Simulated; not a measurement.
# Ni3SbP4, LDA with spin-orbit coupling: a self-consistent calculation at fixed positions

Program: an electronic-structure code (development build), plane waves with its own PAW datasets. The cell is a known structure type with other elements put in, then strained and with its atoms displaced. It was generated, and needn't be a real material.

## Input

Lengths are in Å, energies in eV and positions fractional. Keys for the starting density, mixing and convergence are left out.

```yaml
crystal:
  lattice:
    - [-0.196775, 5.187899, 0.020141]
    - [5.154815, -0.196775, 0.032277]
    - [2.446861, 2.475495, -5.272636]
  atoms:
    - { symbol: Ni, position: [0.455697, 0.486715, 0.002957] }
    - { symbol: Sb, position: [0.958251, 0.989526, 0.002051] }
    - { symbol: P, position: [0.589809, 0.634486, 0.261512] }
    - { symbol: P, position: [0.314774, 0.846613, 0.783723] }
    - { symbol: P, position: [0.186536, 0.153659, 0.265369] }
    - { symbol: P, position: [0.841208, 0.386838, 0.738945] }
    - { symbol: Ni, position: [0.73416, 0.249877, 0.446671] }
    - { symbol: Ni, position: [0.232953, 0.743518, 0.51661] }
kpoints:
  mp_grid: { grid: [4, 4, 4], shift: [0.5, 0.0, 0.0] }
magnetization:
  noncollinear: true
  spin_orbit: true
scf:
  occupations: { method: fermi_dirac }
hamiltonian:
  pseudopotentials: { kind: paw_fr }
  xc: lda
basis:
  ecutwfc: 420
```

## Result

- Free energy: -26561.0363 eV per cell, -3320.1295 eV per atom (its zero depends on the PAW datasets)
- Energy extrapolated to zero smearing: -26560.9516 eV per cell
- Valence electrons: 89
- k-points at the start of the run: 32
- Spin: spinor wavefunctions, with every site's spin moment under 0.01 μB

Electrons near each atom are the smooth valence density's integral over a sphere (radii in Å: Ni 1.38, Sb 1.40, P 1.39). The spheres may overlap, only waves up to 11 Å⁻¹ are summed, and the values aren't ionic charges.

| Atom | Electrons |
|---|---|
| Ni 1 | 18.34 |
| Sb 2 | 13.70 |
| P 3 | 5.00 |
| P 4 | 4.95 |
| P 5 | 5.19 |
| P 6 | 4.61 |
| Ni 7 | 17.59 |
| Ni 8 | 18.16 |

Long-wave Fourier components of the smooth valence density, as its integral over the cell times exp(-iG·r), in electrons:

| h k l | d, Å | Re | Im |
|---|---|---|---|
| 0 0 1 | 5.298 | -3.16 | -4.18 |
| 1 0 0 | 4.667 | -4.94 | -2.87 |
| 0 1 0 | 4.651 | -5.81 | -0.22 |
| 1 0 1 | 4.636 | 1.19 | 1.57 |
| 0 1 1 | 4.604 | -10.6 | -0.80 |
| 1 -1 0 | 3.796 | -4.92 | 1.38 |
| 1 1 1 | 3.517 | -4.33 | 3.81 |
| 1 -1 1 | 3.091 | 49.3 | 2.13 |
| 1 -1 -1 | 3.081 | 47.6 | 11.0 |
| 1 1 0 | 2.950 | 48.1 | 4.81 |
| 0 1 -1 | 2.929 | 2.25 | -0.88 |
| 1 0 -1 | 2.929 | -10.2 | -2.94 |
| 1 1 2 | 2.911 | 44.4 | 21.3 |
| 1 0 2 | 2.906 | -13.9 | -4.66 |

This state isn't known to be the ground state.
